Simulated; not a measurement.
# Rh3Th, PBE: a self-consistent calculation at fixed positions

Program: an electronic-structure code (development build), plane waves with its own PAW datasets. The cell is strained, with displaced atoms. It was generated, and needn't be a real material.

## Input

Lengths are in Å, energies in eV and positions fractional. Keys for the starting density, mixing and convergence are left out.

```yaml
crystal:
  lattice:
    - [4.064051, -0.134586, 0.096521]
    - [-0.134586, 4.400424, -0.059744]
    - [0.096521, -0.059744, 3.975062]
  atoms:
    - { symbol: Rh, position: [0.016925, 0.521587, 0.506161] }
    - { symbol: Rh, position: [0.485447, 0.974265, 0.522267] }
    - { symbol: Rh, position: [0.525358, 0.488493, 0.004301] }
    - { symbol: Th, position: [0.992863, 0.015756, 0.989134] }
kpoints:
  mp_grid: { grid: [5, 4, 5], shift: [0.0, 0.0, 0.0] }
magnetization:
  spin_polarized: false
scf:
  occupations: { method: fermi_dirac }
  lower_state_search: "off"
hamiltonian:
  pseudopotentials: { kind: paw }
  xc: pbe
basis:
  ecutwfc: 420
```

## Result

- Free energy: -32444.7174 eV per cell, -8111.1793 eV per atom (its zero depends on the PAW datasets)
- Energy extrapolated to zero smearing: -32444.6451 eV per cell
- Valence electrons: 63
- k-points at the start of the run: 51
- Spin: not polarised

Electrons near each atom are the smooth valence density's integral over a sphere (radii in Å: Rh 1.40, Th 1.40). The spheres may overlap, only waves up to 11 Å⁻¹ are summed, and the values aren't ionic charges.

| Atom | Electrons |
|---|---|
| Rh 1 | 16.29 |
| Rh 2 | 16.39 |
| Rh 3 | 16.26 |
| Th 4 | 8.84 |

Long-wave Fourier components of the smooth valence density, as its integral over the cell times exp(-iG·r), in electrons:

| h k l | d, Å | Re | Im |
|---|---|---|---|
| 0 1 0 | 4.392 | -6.75 | 2.35 |
| 1 0 0 | 4.055 | -6.66 | -0.22 |
| 0 0 1 | 3.971 | -6.70 | 2.40 |
| 1 -1 0 | 3.077 | -7.18 | -1.51 |
| 0 1 -1 | 2.985 | -6.42 | -5.93 |
| 0 1 1 | 2.908 | -6.98 | -2.61 |
| 1 0 1 | 2.906 | -6.54 | 3.36 |
| 1 1 0 | 2.890 | -6.24 | -1.21 |
| 1 0 -1 | 2.773 | -6.90 | 4.22 |
| 1 -1 1 | 2.498 | 28.7 | -3.73 |
| 1 -1 -1 | 2.371 | 27.1 | -0.38 |
| 1 1 1 | 2.355 | 26.6 | -2.30 |
| 1 1 -1 | 2.319 | 25.7 | 0.77 |
| 0 2 0 | 2.196 | 23.7 | 1.21 |

This state isn't known to be the ground state.
